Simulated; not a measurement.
# Rb2Cl6V2, PBE: a self-consistent calculation at fixed positions

Program: an electronic-structure code (development build), plane waves with its own PAW datasets. The cell is strained, with displaced atoms. It was generated, and needn't be a real material.

## Input

Lengths are in Å, energies in eV and positions fractional. Keys for the starting density, mixing and convergence are left out.

```yaml
crystal:
  lattice:
    - [7.306043, 0.052758, 0.015481]
    - [-3.607331, 6.047621, -0.04796]
    - [0.013141, -0.03942, 6.103259]
  atoms:
    - { symbol: Rb, position: [0.31489, 0.664397, 0.751204] }
    - { symbol: Rb, position: [0.670813, 0.33089, 0.261063] }
    - { symbol: Cl, position: [0.15761, 0.327613, 0.258504] }
    - { symbol: Cl, position: [0.853745, 0.177946, 0.758811] }
    - { symbol: Cl, position: [0.671957, 0.835865, 0.258108] }
    - { symbol: Cl, position: [0.838618, 0.66586, 0.735435] }
    - { symbol: Cl, position: [0.156187, 0.82998, 0.244626] }
    - { symbol: Cl, position: [0.323505, 0.171246, 0.733874] }
    - { symbol: V, position: [0.999633, 0.006287, 0.972818] }
    - { symbol: V, position: [0.000791, 0.001659, 0.496707] }
kpoints:
  mp_grid: { grid: [3, 3, 3], shift: [0.0, 0.5, 0.0] }
magnetization:
  spin_polarized: false
scf:
  occupations: { method: fermi_dirac }
  lower_state_search: "off"
hamiltonian:
  pseudopotentials: { kind: paw }
  xc: pbe
basis:
  ecutwfc: 420
```

## Result

- Free energy: -18849.4143 eV per cell, -1884.9414 eV per atom (its zero depends on the PAW datasets)
- Energy extrapolated to zero smearing: -18849.1559 eV per cell
- Valence electrons: 86
- k-points at the start of the run: 14
- Spin: not polarised

Electrons near each atom are the smooth valence density's integral over a sphere (radii in Å: Rb 1.40, Cl 1.28, V 1.40). The spheres may overlap, only waves up to 11 Å⁻¹ are summed, and the values aren't ionic charges.

| Atom | Electrons |
|---|---|
| Rb 1 | 7.43 |
| Rb 2 | 7.43 |
| Cl 3 | 6.23 |
| Cl 4 | 6.26 |
| Cl 5 | 6.21 |
| Cl 6 | 6.23 |
| Cl 7 | 6.21 |
| Cl 8 | 6.24 |
| V 9 | 11.91 |
| V 10 | 11.95 |

Long-wave Fourier components of the smooth valence density, as its integral over the cell times exp(-iG·r), in electrons:

| h k l | d, Å | Re | Im |
|---|---|---|---|
| 1 0 0 | 6.302 | 24.6 | -0.54 |
| 1 -1 0 | 6.220 | 21.6 | 0.52 |
| 0 0 1 | 6.103 | -1.86 | 1.66 |
| 0 1 0 | 6.073 | 21.2 | -1.04 |
| 1 0 -1 | 4.391 | -2.58 | -2.51 |
| 1 -1 1 | 4.379 | -2.43 | 2.77 |
| 1 0 1 | 4.377 | 3.09 | 2.15 |
| 1 -1 -1 | 4.333 | 0.50 | -0.32 |
| 0 1 -1 | 4.333 | 1.38 | -0.71 |
| 0 1 1 | 4.277 | -0.95 | 0.84 |
| 2 -1 0 | 3.653 | 20.1 | 1.10 |
| 1 1 0 | 3.564 | 19.7 | -0.59 |
| 1 -2 0 | 3.519 | 19.6 | 1.66 |
| 2 0 0 | 3.151 | 1.87 | -0.59 |

This state isn't known to be the ground state.
